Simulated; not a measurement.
# Cl6ZrCs2, a composed functional: a self-consistent calculation at fixed positions

Program: an electronic-structure code (development build), plane waves with its own PAW datasets. The cell is a known structure type with other elements put in, then strained and with its atoms displaced. It was generated, and needn't be a real material.

## Input

Lengths are in Å, energies in eV and positions fractional. Keys for the starting density, mixing and convergence are left out.

```yaml
crystal:
  lattice:
    - [7.28702, -0.003032, -0.129619]
    - [-3.646136, 6.438763, 0.256662]
    - [-0.105087, 0.179605, 5.757817]
  atoms:
    - { symbol: Cl, position: [0.157898, 0.827802, 0.239851] }
    - { symbol: Cl, position: [0.1792, 0.352421, 0.243041] }
    - { symbol: Cl, position: [0.647122, 0.830495, 0.245182] }
    - { symbol: Cl, position: [0.833229, 0.174367, 0.734153] }
    - { symbol: Cl, position: [0.342459, 0.164172, 0.757386] }
    - { symbol: Cl, position: [0.815794, 0.648129, 0.741749] }
    - { symbol: Zr, position: [0.005853, 0.99748, 0.989378] }
    - { symbol: Cs, position: [0.654566, 0.318212, 0.252762] }
    - { symbol: Cs, position: [0.350118, 0.679302, 0.749039] }
kpoints:
  mp_grid: { grid: [3, 3, 3], shift: [0.0, 0.0, 0.0] }
magnetization:
  spin_polarized: false
scf:
  occupations: { method: fermi_dirac }
  lower_state_search: "off"
hamiltonian:
  pseudopotentials: { kind: paw }
  xc: { exchange: rpw86, correlation: lyp }
basis:
  ecutwfc: 420
```

## Result

- Free energy: -22259.7244 eV per cell, -2473.3027 eV per atom (its zero depends on the PAW datasets)
- Energy extrapolated to zero smearing: -22259.7244 eV per cell
- Valence electrons: 72
- k-points at the start of the run: 14
- Spin: not polarised

Electrons near each atom are the smooth valence density's integral over a sphere (radii in Å: Cl 1.28, Zr 1.40, Cs 1.40). The spheres may overlap, only waves up to 11 Å⁻¹ are summed, and the values aren't ionic charges.

| Atom | Electrons |
|---|---|
| Cl 1 | 6.24 |
| Cl 2 | 6.18 |
| Cl 3 | 6.20 |
| Cl 4 | 6.21 |
| Cl 5 | 6.22 |
| Cl 6 | 6.18 |
| Zr 7 | 9.66 |
| Cs 8 | 6.66 |
| Cs 9 | 6.66 |

Long-wave Fourier components of the smooth valence density, as the integral over the cell of the density times exp(-iG·r), in electrons:

| h k l | d, Å | Re | Im |
|---|---|---|---|
| 0 1 0 | 6.428 | 8.34 | 0.18 |
| 1 0 0 | 6.339 | 6.29 | -0.16 |
| 1 -1 0 | 6.335 | 7.69 | -0.30 |
| 0 0 1 | 5.747 | 9.28 | 0.57 |
| 0 1 1 | 4.420 | 8.44 | 1.02 |
| 1 -1 -1 | 4.393 | 7.52 | -1.43 |
| 1 0 -1 | 4.261 | 8.75 | -1.89 |
| 1 0 1 | 4.255 | 6.19 | -1.24 |
| 0 1 -1 | 4.160 | 7.31 | -0.09 |
| 1 -1 1 | 4.132 | 8.63 | -0.07 |
| 1 1 0 | 3.695 | 6.44 | -0.60 |
| 1 -2 0 | 3.692 | 6.40 | -1.31 |
| 2 -1 0 | 3.642 | 6.34 | -1.66 |
| 0 2 0 | 3.214 | -8.66 | 0.07 |

This state isn't known to be the ground state.
